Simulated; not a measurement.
# Bi6Br6O6, a composed functional: a self-consistent calculation at fixed positions

Program: an electronic-structure code (development build), plane waves with its own PAW datasets. The cell is a slab in vacuum. It was generated, and needn't be a real material.

## Input

Lengths are in Å, energies in eV and positions fractional. Keys for the starting density, mixing and convergence are left out.

```yaml
crystal:
  lattice:
    - [8.723471, 0.0, 0.0]
    - [0.007015, -4.035939, 0.0]
    - [0.0, 0.0, 27.24392943]
  atoms:
    - { symbol: Bi, position: [0.864409, 0.987608, 0.33438463] }
    - { symbol: Bi, position: [0.086173, 0.925548, 0.46097633] }
    - { symbol: Bi, position: [0.301751, 0.024898, 0.59406433] }
    - { symbol: Bi, position: [0.272075, 0.510356, 0.35845165] }
    - { symbol: Bi, position: [0.457402, 0.465874, 0.49124991] }
    - { symbol: Bi, position: [0.694633, 0.505472, 0.61401058] }
    - { symbol: Br, position: [0.53688, 0.019016, 0.38891333] }
    - { symbol: Br, position: [0.758285, 0.004649, 0.5252142] }
    - { symbol: Br, position: [0.965404, 0.969495, 0.65758924] }
    - { symbol: Br, position: [0.821779, 0.472773, 0.43079529] }
    - { symbol: Br, position: [0.004707, 0.446565, 0.56365878] }
    - { symbol: Br, position: [0.236254, 0.44845, 0.68800389] }
    - { symbol: O, position: [0.091965, 0.014328, 0.37678766] }
    - { symbol: O, position: [0.33947, 0.976816, 0.51169902] }
    - { symbol: O, position: [0.562066, 9.6e-05, 0.64238039] }
    - { symbol: O, position: [0.005328, 0.514318, 0.31199611] }
    - { symbol: O, position: [0.215653, 0.514313, 0.44518271] }
    - { symbol: O, position: [0.422938, 0.46553, 0.57435245] }
kpoints:
  mp_grid: { grid: [2, 5, 1], shift: [0.0, 0.0, 0.0] }
magnetization:
  spin_polarized: false
scf:
  occupations: { method: fermi_dirac }
  lower_state_search: "off"
hamiltonian:
  pseudopotentials: { kind: paw }
  xc: { exchange: b88, correlation: lyp }
efield:
  axis: 3
  dipole_correction: true
basis:
  ecutwfc: 420
```

## Result

- Free energy: -94734.1500 eV per cell, -5263.0083 eV per atom (its zero depends on the PAW datasets)
- Energy extrapolated to zero smearing: -94734.0097 eV per cell
- Valence electrons: 168
- k-points at the start of the run: 6
- Spin: not polarised

Electrons near each atom are the smooth valence density's integral over a sphere (radii in Å: Bi 1.40, Br 1.40, O 0.95). The spheres may overlap, only waves up to 11 Å⁻¹ are summed, and the values aren't ionic charges.

| Atom | Electrons |
|---|---|
| Bi 1 | 12.54 |
| Bi 2 | 12.67 |
| Bi 3 | 12.60 |
| Bi 4 | 12.49 |
| Bi 5 | 12.59 |
| Bi 6 | 12.45 |
| Br 7 | 6.06 |
| Br 8 | 6.09 |
| Br 9 | 5.95 |
| Br 10 | 6.08 |
| Br 11 | 6.09 |
| Br 12 | 5.89 |
| O 13 | 5.56 |
| O 14 | 5.64 |
| O 15 | 5.45 |
| O 16 | 5.46 |
| O 17 | 5.66 |
| O 18 | 5.65 |

Long-wave Fourier components of the smooth valence density, as the integral over the cell of the density times exp(-iG·r), in electrons:

| h k l | d, Å | Re | Im |
|---|---|---|---|
| 0 0 1 | 27.244 | -128 | -5.95 |
| 0 0 2 | 13.622 | 42.0 | 3.80 |
| 0 0 3 | 9.081 | 23.0 | 5.22 |
| 1 0 0 | 8.723 | 5.12 | -20.1 |
| 1 0 1 | 8.308 | 0.03 | -1.38 |
| 1 0 -1 | 8.308 | 4.27 | 36.5 |
| 1 0 2 | 7.346 | -6.65 | 11.0 |
| 1 0 -2 | 7.346 | -21.8 | -35.7 |
| 0 0 4 | 6.811 | -32.0 | -11.0 |
| 1 0 3 | 6.291 | 3.14 | -5.21 |
| 1 0 -3 | 6.291 | 26.1 | 21.5 |
| 0 0 5 | 5.449 | 4.57 | 4.56 |
| 1 0 4 | 5.369 | 5.10 | -3.23 |
| 1 0 -4 | 5.369 | -7.99 | -7.17 |

This state isn't known to be the ground state.
